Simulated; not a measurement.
# Cs2MoCl5Br, r2SCAN: a self-consistent calculation at fixed positions

Program: an electronic-structure code (development build), plane waves with its own PAW datasets. The cell is a crystal's, with a point defect. It was generated, and needn't be a real material.

## Input

Lengths are in Å, energies in eV and positions fractional. Keys for the starting density, mixing and convergence are left out.

```yaml
crystal:
  lattice:
    - [-0.069767, 5.18832, 5.151729]
    - [4.905809, 0.109127, 4.972834]
    - [5.097662, 5.201278, -0.082726]
  atoms:
    - { symbol: Cs, position: [0.233725, 0.290967, 0.224523] }
    - { symbol: Cs, position: [0.704957, 0.778283, 0.735469] }
    - { symbol: Mo, position: [0.979707, 0.01424, 0.011283] }
    - { symbol: Cl, position: [0.246582, 0.743795, 0.218873] }
    - { symbol: Cl, position: [0.245804, 0.769213, 0.768153] }
    - { symbol: Cl, position: [0.761437, 0.215704, 0.753757] }
    - { symbol: Cl, position: [0.757233, 0.279547, 0.197106] }
    - { symbol: Br, position: [0.222848, 0.260455, 0.738366] }
    - { symbol: Cl, position: [0.795634, 0.754075, 0.236407] }
kpoints:
  mp_grid: { grid: [3, 3, 3], shift: [0.5, 0.5, 0.5] }
magnetization:
  spin_polarized: false
scf:
  occupations: { method: fermi_dirac, width: 0.0281 }
  lower_state_search: "off"
hamiltonian:
  pseudopotentials: { kind: paw }
  xc: r2scan
total_charge: -1
basis:
  ecutwfc: 500
```

## Result

- Free energy: -24557.9591 eV per cell, -2728.6621 eV per atom (its zero depends on the PAW datasets)
- Energy extrapolated to zero smearing: -24557.9328 eV per cell
- Valence electrons: 75
- k-points at the start of the run: 14
- Spin: not polarised

Electrons near each atom are the smooth valence density's integral over a sphere (radii in Å: Cs 1.40, Mo 1.40, Cl 1.28, Br 1.40). The spheres may overlap, only waves up to 11 Å⁻¹ are summed, and the values aren't ionic charges.

| Atom | Electrons |
|---|---|
| Cs 1 | 6.72 |
| Cs 2 | 6.72 |
| Mo 3 | 12.80 |
| Cl 4 | 6.30 |
| Cl 5 | 6.30 |
| Cl 6 | 6.28 |
| Cl 7 | 6.34 |
| Br 8 | 6.23 |
| Cl 9 | 6.37 |

Long-wave Fourier components of the smooth valence density, as its integral over the cell times exp(-iG·r), in electrons:

| h k l | d, Å | Re | Im |
|---|---|---|---|
| 0 0 1 | 5.992 | 16.1 | -0.54 |
| 1 0 0 | 5.970 | 14.1 | 1.27 |
| 1 1 1 | 5.860 | 17.8 | 0.05 |
| 0 1 0 | 5.695 | 11.4 | -0.39 |
| 1 0 1 | 5.138 | 10.3 | -2.51 |
| 1 1 0 | 5.098 | 11.0 | 1.21 |
| 0 1 1 | 5.030 | 10.0 | 2.50 |
| 1 0 -1 | 3.677 | 9.42 | 3.65 |
| 2 1 1 | 3.655 | 9.36 | 2.07 |
| 1 1 2 | 3.640 | 8.53 | -1.60 |
| 0 1 -1 | 3.584 | 7.99 | -4.40 |
| 1 -1 0 | 3.551 | 6.74 | 4.96 |
| 1 2 1 | 3.491 | 8.40 | 3.02 |
| 2 1 0 | 3.127 | 7.05 | 1.34 |

This state isn't known to be the ground state.
